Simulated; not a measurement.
# K2F4Ti, PBE with spin-orbit coupling: a self-consistent calculation at fixed positions

Program: an electronic-structure code (development build), plane waves with its own PAW datasets. The cell is a known structure type with other elements put in, at an estimated volume. It was generated, and needn't be a real material.

## Input

Lengths are in Å, energies in eV and positions fractional. Keys for the starting density, mixing and convergence are left out.

```yaml
crystal:
  lattice:
    - [0.0, 4.10547666, 0.0]
    - [4.10547666, 0.0, 0.0]
    - [2.05273782, 2.05273782, -6.63118454]
  atoms:
    - { symbol: K, position: [0.3538, 0.3538, 0.2924] }
    - { symbol: K, position: [0.6462, 0.6462, 0.7076] }
    - { symbol: F, position: [0.0, 0.5, 0.0] }
    - { symbol: F, position: [0.5, 0.0, 0.0] }
    - { symbol: Ti, position: [0.0, 0.0, 0.0], spin: 1, spin_axis: [0.28357, 0.28357, -0.91606] }
    - { symbol: F, position: [0.1546, 0.1546, 0.6908] }
    - { symbol: F, position: [0.8454, 0.8454, 0.3092] }
kpoints:
  mp_grid: { grid: [5, 5, 3], shift: [0.0, 0.0, 0.5] }
magnetization:
  noncollinear: true
  spin_orbit: true
scf:
  occupations: { method: fermi_dirac }
hamiltonian:
  pseudopotentials: { kind: paw_fr }
  xc: pbe
basis:
  ecutwfc: 420
```

## Result

- Free energy: -8816.9877 eV per cell, -1259.5697 eV per atom (its zero depends on the PAW datasets)
- Energy extrapolated to zero smearing: -8816.9353 eV per cell
- Valence electrons: 58
- k-points at the start of the run: 24
- Spin: spinor wavefunctions
- Total spin moment of the cell: about (0.6, 0.6, -1.8) μB

Electrons near each atom are the smooth valence density's integral over a sphere (radii in Å: K 1.40, F 0.96, Ti 1.40). The spheres may overlap, only waves up to 11 Å⁻¹ are summed, and the values aren't ionic charges. The spin moments are the program's own, under a smooth weight round each atom that overlaps its neighbours', so an atom can show some of a neighbour's spin and they needn't add up to the total.

| Atom | Electrons | Spin moment (x, y, z), μB |
|---|---|---|
| K 1 | 7.86 | 0.00, 0.00, -0.01 |
| K 2 | 7.86 | 0.00, 0.00, -0.01 |
| F 3 | 6.75 | 0.05, 0.05, -0.15 |
| F 4 | 6.75 | 0.05, 0.05, -0.15 |
| Ti 5 | 11.42 | 0.41, 0.41, -1.32 |
| F 6 | 6.71 | 0.02, 0.02, -0.08 |
| F 7 | 6.71 | 0.02, 0.02, -0.08 |

Long-wave Fourier components of the smooth valence density, as its integral over the cell times exp(-iG·r), in electrons:

| h k l | d, Å | Re | Im |
|---|---|---|---|
| 0 0 1 | 6.631 | 15.1 | 0.00 |
| 0 1 0 | 3.922 | 8.22 | 0.00 |
| 1 0 0 | 3.922 | 8.22 | 0.00 |
| 0 1 1 | 3.922 | 8.22 | 0.00 |
| 1 0 1 | 3.922 | 8.22 | 0.00 |
| 0 0 2 | 3.316 | 1.39 | 0.00 |
| 0 1 -1 | 3.008 | 5.97 | 0.00 |
| 1 0 -1 | 3.008 | 5.97 | 0.00 |
| 0 1 2 | 3.008 | 5.97 | 0.00 |
| 1 0 2 | 3.008 | 5.97 | 0.00 |
| 1 -1 0 | 2.903 | 17.1 | 0.00 |
| 1 1 1 | 2.903 | 17.1 | 0.00 |
| 1 1 0 | 2.659 | -9.68 | 0.00 |
| 1 -1 1 | 2.659 | -9.68 | 0.00 |

This state isn't known to be the ground state.
